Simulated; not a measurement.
# SiB2O6, a composed functional: a self-consistent calculation at fixed positions

Program: an electronic-structure code (development build), plane waves with its own PAW datasets. The cell is a crystal's, with a point defect. It was generated, and needn't be a real material.

## Input

Lengths are in Å, energies in eV and positions fractional. Keys for the starting density, mixing and convergence are left out.

```yaml
crystal:
  lattice:
    - [2.219225, 3.948513, 0.011376]
    - [-2.25457, 3.96892, -0.016041]
    - [-2.2138, 1.326925, 4.680382]
  atoms:
    - { symbol: Si, position: [0.50355, 0.996309, 0.500359] }
    - { symbol: B, position: [0.250055, 0.454374, 0.792068] }
    - { symbol: B, position: [0.738175, 0.518818, 0.167549] }
    - { symbol: O, position: [0.5186, 0.277754, 0.728294] }
    - { symbol: O, position: [0.21125, 0.816892, 0.739092] }
    - { symbol: O, position: [0.959027, 0.532478, 0.72349] }
    - { symbol: O, position: [0.474479, 0.752887, 0.260142] }
    - { symbol: O, position: [0.746191, 0.200643, 0.277371] }
    - { symbol: O, position: [0.042671, 0.49988, 0.287944] }
kpoints:
  mp_grid: { grid: [5, 5, 4], shift: [0.0, 0.5, 0.5] }
magnetization:
  spin_polarized: false
scf:
  occupations: { method: fermi_dirac, width: 0.1122 }
  lower_state_search: "off"
hamiltonian:
  pseudopotentials: { kind: paw }
  xc: { exchange: b88, correlation: none }
total_charge: 1
basis:
  ecutwfc: 420
```

## Result

- Free energy: -4293.9063 eV per cell, -477.1007 eV per atom (its zero depends on the PAW datasets)
- Energy extrapolated to zero smearing: -4293.7338 eV per cell
- Valence electrons: 45
- k-points at the start of the run: 50
- Spin: not polarised

Electrons near each atom are the smooth valence density's integral over a sphere (radii in Å: Si 1.40, B 1.15, O 0.95). The spheres may overlap, only waves up to 11 Å⁻¹ are summed, and the values aren't ionic charges.

| Atom | Electrons |
|---|---|
| Si 1 | 3.65 |
| B 2 | 6.68 |
| B 3 | 5.09 |
| O 4 | 5.85 |
| O 5 | 5.55 |
| O 6 | 5.96 |
| O 7 | 5.63 |
| O 8 | 5.81 |
| O 9 | 5.59 |

Long-wave Fourier components of the smooth valence density, as its integral over the cell times exp(-iG·r), in electrons:

| h k l | d, Å | Re | Im |
|---|---|---|---|
| 0 0 1 | 4.695 | -5.03 | 0.36 |
| 1 1 0 | 3.812 | 0.15 | 1.71 |
| 0 1 1 | 3.756 | -0.46 | 0.05 |
| 1 0 0 | 3.750 | -0.50 | -0.10 |
| 1 1 1 | 3.449 | -6.22 | -0.82 |
| 0 1 0 | 3.435 | -8.29 | 0.50 |
| 1 0 -1 | 3.384 | -7.86 | -1.55 |
| 1 1 -1 | 2.632 | 7.24 | -1.05 |
| 1 0 1 | 2.621 | 6.06 | 1.06 |
| 0 1 2 | 2.602 | 7.72 | -0.51 |
| 0 0 2 | 2.347 | -21.6 | 0.42 |
| 0 1 -1 | 2.298 | 0.51 | 1.01 |
| 1 1 2 | 2.294 | -2.11 | -1.20 |
| 1 2 1 | 2.282 | -4.95 | 1.05 |

This state isn't known to be the ground state.
